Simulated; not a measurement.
# Se2TlNi2, RPBE +U: a self-consistent calculation at fixed positions

Program: an electronic-structure code (development build), plane waves with its own PAW datasets. The cell is strained, with displaced atoms. It was generated, and needn't be a real material.

## Input

Lengths are in Å, energies in eV and positions fractional. Keys for the starting density, mixing and convergence are left out.

```yaml
crystal:
  lattice:
    - [-0.005634, 3.979572, -0.006282]
    - [3.975588, -0.005634, 0.000822]
    - [1.98356, 1.997804, -6.859216]
  atoms:
    - { symbol: Se, position: [0.329272, 0.361665, 0.279303] }
    - { symbol: Se, position: [0.621225, 0.655766, 0.70054] }
    - { symbol: Tl, position: [0.972731, 0.019818, 0.987239] }
    - { symbol: Ni, position: [0.74981, 0.232581, 0.497616], spin: 2, spin_axis: [0.26753, 0.26945, -0.92511] }
    - { symbol: Ni, position: [0.231824, 0.776638, 0.491615], spin: -2, spin_axis: [0.26753, 0.26945, -0.92511] }
kpoints:
  mp_grid: { grid: [5, 5, 3], shift: [0.0, 0.0, 0.0] }
magnetization:
  noncollinear: true
  spin_orbit: false
scf:
  occupations: { method: cold, width: 0.0182 }
hamiltonian:
  pseudopotentials: { kind: paw }
  xc: rpbe
  hubbard:
    projectors: all-electron-ortho-atomic
    sites: [{ species: Ni, l: d, u_eff: 3.86 }]
basis:
  ecutwfc: 420
```

## Result

- Free energy: -34096.9029 eV per cell, -6819.3806 eV per atom (its zero depends on the PAW datasets)
- Energy extrapolated to zero smearing: -34096.9029 eV per cell
- Valence electrons: 81
- k-points at the start of the run: 75
- Spin: spinor wavefunctions
- Total spin moment of the cell: about (0.0, 0.0, 0.0) μB

Electrons near each atom are the smooth valence density's integral over a sphere (radii in Å: Se 1.40, Tl 1.40, Ni 1.38). The spheres may overlap, only waves up to 11 Å⁻¹ are summed, and the values aren't ionic charges. The spin moments are the program's own, under a smooth weight round each atom that overlaps its neighbours', so an atom can show some of a neighbour's spin and they needn't add up to the total.

| Atom | Electrons | Spin moment (x, y, z), μB |
|---|---|---|
| Se 1 | 15.07 | 0.00, 0.00, 0.01 |
| Se 2 | 15.12 | 0.00, 0.00, -0.01 |
| Tl 3 | 11.09 | 0.00, 0.00, 0.00 |
| Ni 4 | 17.54 | 0.24, 0.24, -0.84 |
| Ni 5 | 17.52 | -0.24, -0.25, 0.85 |

Eigenvalues of the Hubbard occupation matrices (spin and orbital together):

- Ni 4 3d: 0.14 0.90 0.93 0.95 0.96 0.97 0.98 0.98 0.98 0.99
- Ni 5 3d: 0.12 0.89 0.93 0.95 0.96 0.98 0.98 0.98 0.98 0.99

Long-wave Fourier components of the smooth valence density, as the integral over the cell of the density times exp(-iG·r), in electrons:

| h k l | d, Å | Re | Im |
|---|---|---|---|
| 0 0 1 | 6.856 | -29.8 | -0.71 |
| 1 0 1 | 3.825 | -9.11 | -1.44 |
| 0 1 0 | 3.819 | -2.39 | -0.37 |
| 1 0 0 | 3.819 | -4.79 | -0.79 |
| 0 1 1 | 3.818 | -10.6 | -0.52 |
| 0 0 2 | 3.428 | 15.8 | 0.57 |
| 1 0 2 | 3.006 | 28.2 | 8.10 |
| 0 1 -1 | 3.000 | 22.4 | -3.49 |
| 0 1 2 | 2.999 | 29.4 | 1.77 |
| 1 0 -1 | 2.997 | 25.7 | 2.44 |
| 1 -1 0 | 2.817 | 0.83 | 4.01 |
| 1 1 1 | 2.809 | 0.69 | 2.58 |
| 1 -1 1 | 2.608 | 25.1 | 3.77 |
| 1 -1 -1 | 2.603 | 26.0 | 1.87 |

This state isn't known to be the ground state.
